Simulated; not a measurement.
# KLaO2, PBE: a self-consistent calculation at fixed positions

Program: an electronic-structure code (development build), plane waves with its own PAW datasets. The cell is strained, with displaced atoms. It was generated, and needn't be a real material.

## Input

Lengths are in Å, energies in eV and positions fractional. Keys for the starting density, mixing and convergence are left out.

```yaml
crystal:
  lattice:
    - [3.88606, -0.068152, 0.045079]
    - [-2.002052, 3.291797, 0.004324]
    - [-1.886719, 1.172268, 6.437647]
  atoms:
    - { symbol: K, position: [0.04721, 0.092483, 0.946942] }
    - { symbol: La, position: [0.633708, 0.524579, 0.492765] }
    - { symbol: O, position: [0.300753, 0.783956, 0.714868] }
    - { symbol: O, position: [0.784813, 0.163956, 0.264635] }
kpoints:
  mp_grid: { grid: [6, 6, 3], shift: [0.5, 0.0, 0.5] }
magnetization:
  spin_polarized: false
scf:
  occupations: { method: fermi_dirac }
  lower_state_search: "off"
hamiltonian:
  pseudopotentials: { kind: paw }
  xc: pbe
basis:
  ecutwfc: 420
```

## Result

- Free energy: -8927.4369 eV per cell, -2231.8592 eV per atom (its zero depends on the PAW datasets)
- Energy extrapolated to zero smearing: -8927.4369 eV per cell
- Valence electrons: 32
- k-points at the start of the run: 54
- Spin: not polarised

Electrons near each atom are the smooth valence density's integral over a sphere (radii in Å: K 1.40, La 1.40, O 0.95). The spheres may overlap, only waves up to 11 Å⁻¹ are summed, and the values aren't ionic charges.

| Atom | Electrons |
|---|---|
| K 1 | 7.91 |
| La 2 | 8.19 |
| O 3 | 5.59 |
| O 4 | 5.54 |

Long-wave Fourier components of the smooth valence density, as the integral over the cell of the density times exp(-iG·r), in electrons:

| h k l | d, Å | Re | Im |
|---|---|---|---|
| 0 0 1 | 6.449 | -2.98 | 1.98 |
| 1 -1 -1 | 3.332 | 0.54 | 3.71 |
| 1 0 0 | 3.253 | 1.69 | 1.93 |
| 0 0 2 | 3.225 | -0.27 | 2.56 |
| 1 -1 0 | 3.211 | 0.38 | 2.46 |
| 0 1 0 | 3.202 | 3.60 | -1.65 |
| 0 1 1 | 3.102 | 0.40 | -3.82 |
| 1 0 -1 | 3.083 | -1.75 | -3.37 |
| 1 -1 -2 | 2.760 | 14.2 | -8.83 |
| 1 0 1 | 2.754 | 15.5 | -4.07 |
| 0 1 -1 | 2.680 | 13.2 | -3.51 |
| 1 -1 1 | 2.565 | 4.61 | 2.93 |
| 0 1 2 | 2.512 | 0.87 | 0.41 |
| 1 0 -2 | 2.469 | 3.25 | -2.19 |

This state isn't known to be the ground state.
